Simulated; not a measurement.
# Eu2Ag2S2F2, a composed functional +U: a self-consistent calculation at fixed positions

Program: an electronic-structure code (development build), plane waves with its own PAW datasets. The cell is disordered. It was generated, and needn't be a real material.

## Input

Lengths are in Å, energies in eV and positions fractional. Keys for the starting density, mixing and convergence are left out.

```yaml
crystal:
  lattice:
    - [4.68705, -0.23308, 0.242031]
    - [-0.946207, 5.944239, 0.373429]
    - [-1.69745, 0.018938, 5.494715]
  symmetry: { detect: false, time_reversal: true }
  atoms:
    - { symbol: Eu, position: [0.539022, 0.897492, 0.896264] }
    - { symbol: Eu, position: [0.28651, 0.383155, 0.489907] }
    - { symbol: Ag, position: [0.906804, 0.683621, 0.631673] }
    - { symbol: Ag, position: [0.676787, 0.060226, 0.402305] }
    - { symbol: S, position: [0.345233, 0.420478, 0.998663] }
    - { symbol: S, position: [0.150492, 0.059705, 0.128152] }
    - { symbol: F, position: [0.678041, 0.591805, 0.252523] }
    - { symbol: F, position: [0.755091, 0.346259, 0.124811] }
kpoints:
  mp_grid: { grid: [4, 3, 3], shift: [0.0, 0.5, 0.5] }
magnetization:
  spin_polarized: false
scf:
  occupations: { method: fermi_dirac }
hamiltonian:
  pseudopotentials: { kind: paw }
  xc:
    exchange: { pbe: { weight: 1.0, kappa: 1.266, mu: 0.205 } }
    correlation: pbesol
  hubbard:
    projectors: all-electron-ortho-atomic
    sites: [{ species: Eu, l: f, u_eff: 7.24 }]
basis:
  ecutwfc: 420
```

## Result

- Free energy: -36134.6784 eV per cell, -4516.8348 eV per atom (its zero depends on the PAW datasets)
- Energy extrapolated to zero smearing: -36134.5768 eV per cell
- Valence electrons: 98
- k-points at the start of the run: 19
- Spin: not polarised

Electrons near each atom are the smooth valence density's integral over a sphere (radii in Å: Eu 1.40, Ag 1.40, S 1.32, F 0.96). The spheres may overlap, only waves up to 11 Å⁻¹ are summed, and the values aren't ionic charges.

| Atom | Electrons |
|---|---|
| Eu 1 | 14.59 |
| Eu 2 | 14.60 |
| Ag 3 | 18.08 |
| Ag 4 | 18.15 |
| S 5 | 5.41 |
| S 6 | 5.39 |
| F 7 | 6.74 |
| F 8 | 6.72 |

Eigenvalues of the Hubbard occupation matrices (for one spin):

- Eu 1 4f: 0.01 0.01 0.01 0.09 1.00 1.00 1.00
- Eu 2 4f: 0.00 0.01 0.01 0.11 1.00 1.00 1.00

Long-wave Fourier components of the smooth valence density, as its integral over the cell times exp(-iG·r), in electrons:

| h k l | d, Å | Re | Im |
|---|---|---|---|
| 0 1 0 | 5.895 | 0.71 | 2.35 |
| 0 0 1 | 5.564 | -15.2 | -4.23 |
| 1 0 0 | 4.479 | -11.2 | 18.6 |
| 0 1 1 | 4.178 | -13.8 | 1.16 |
| 1 0 -1 | 3.961 | -16.3 | -10.9 |
| 1 -1 0 | 3.928 | 0.19 | 4.32 |
| 0 1 -1 | 3.926 | 24.5 | 3.62 |
| 1 -1 -1 | 3.654 | -10.5 | 0.87 |
| 1 1 0 | 3.289 | -21.9 | 16.6 |
| 1 0 1 | 3.154 | -1.52 | 3.74 |
| 1 1 -1 | 3.014 | 14.2 | -12.6 |
| 0 2 0 | 2.947 | 7.82 | 1.04 |
| 1 -1 1 | 2.895 | -2.08 | 0.00 |
| 0 0 2 | 2.782 | 11.1 | 1.73 |

This state isn't known to be the ground state.
